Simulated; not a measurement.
# Cu6Si6Gd3, a composed functional: a self-consistent calculation at fixed positions

Program: an electronic-structure code (development build), plane waves with its own PAW datasets. The cell is a slab in vacuum. It was generated, and needn't be a real material.

## Input

Lengths are in Å, energies in eV and positions fractional. Keys for the starting density, mixing and convergence are left out.

```yaml
crystal:
  lattice:
    - [3.905897, 0.0, 0.0]
    - [0.028479, -3.910575, 0.0]
    - [0.0, 0.0, 30.30770548]
  atoms:
    - { symbol: Cu, position: [0.781617, 0.252642, 0.40314603] }
    - { symbol: Cu, position: [0.369014, 0.795398, 0.55800846] }
    - { symbol: Cu, position: [0.0067, 0.371959, 0.71954327] }
    - { symbol: Cu, position: [0.26857, 0.776608, 0.40119208] }
    - { symbol: Cu, position: [0.897435, 0.316071, 0.56328608] }
    - { symbol: Cu, position: [0.495545, 0.86489, 0.71899135] }
    - { symbol: Si, position: [0.745272, 0.729415, 0.36233364] }
    - { symbol: Si, position: [0.368118, 0.307812, 0.51821265] }
    - { symbol: Si, position: [0.94216, 0.871972, 0.67981048] }
    - { symbol: Si, position: [0.68332, 0.697336, 0.28045673] }
    - { symbol: Si, position: [0.290721, 0.252651, 0.44143477] }
    - { symbol: Si, position: [0.897714, 0.821568, 0.59797883] }
    - { symbol: Gd, position: [0.197539, 0.206331, 0.32057821] }
    - { symbol: Gd, position: [0.8358, 0.793631, 0.48317403] }
    - { symbol: Gd, position: [0.390228, 0.322011, 0.64023446] }
kpoints:
  mp_grid: { grid: [5, 5, 1], shift: [0.5, 0.5, 0.0] }
magnetization:
  spin_polarized: false
scf:
  occupations: { method: fermi_dirac }
  lower_state_search: "off"
hamiltonian:
  pseudopotentials: { kind: paw }
  xc: { exchange: { pbe: 0.22, slater: 0.78 }, correlation: pbesol }
efield:
  axis: 3
  dipole_correction: true
  amplitude: 0.083
basis:
  ecutwfc: 420
```

## Result

- Free energy: -70309.4921 eV per cell, -4687.2995 eV per atom (its zero depends on the PAW datasets)
- Energy extrapolated to zero smearing: -70308.2557 eV per cell
- Valence electrons: 192
- k-points at the start of the run: 13
- Spin: not polarised

Electrons near each atom are the smooth valence density's integral over a sphere (radii in Å: Cu 1.40, Si 1.40, Gd 1.40). The spheres may overlap, only waves up to 11 Å⁻¹ are summed, and the values aren't ionic charges.

| Atom | Electrons |
|---|---|
| Cu 1 | 19.14 |
| Cu 2 | 19.17 |
| Cu 3 | 18.57 |
| Cu 4 | 19.14 |
| Cu 5 | 19.17 |
| Cu 6 | 18.62 |
| Si 7 | 3.77 |
| Si 8 | 3.78 |
| Si 9 | 3.85 |
| Si 10 | 3.02 |
| Si 11 | 3.83 |
| Si 12 | 3.86 |
| Gd 13 | 15.90 |
| Gd 14 | 16.02 |
| Gd 15 | 15.97 |

Long-wave Fourier components of the smooth valence density, as its integral over the cell times exp(-iG·r), in electrons:

| h k l | d, Å | Re | Im |
|---|---|---|---|
| 0 0 1 | 30.308 | -126 | 23.2 |
| 0 0 2 | 15.154 | 8.92 | -4.29 |
| 0 0 3 | 10.103 | 34.6 | -24.3 |
| 0 0 4 | 7.577 | -4.72 | 8.57 |
| 0 0 5 | 6.061 | -5.70 | 35.9 |
| 0 0 6 | 5.051 | -32.0 | -46.8 |
| 0 0 7 | 4.330 | 53.0 | 15.5 |
| 0 1 0 | 3.911 | 1.86 | -7.41 |
| 1 0 0 | 3.906 | 4.77 | -10.5 |
| 0 1 1 | 3.878 | -2.44 | -8.55 |
| 0 1 -1 | 3.878 | -1.12 | 7.85 |
| 1 0 1 | 3.874 | -5.57 | -6.17 |
| 1 0 -1 | 3.874 | -3.97 | 10.5 |
| 0 0 8 | 3.788 | -18.9 | 2.88 |

This state isn't known to be the ground state.
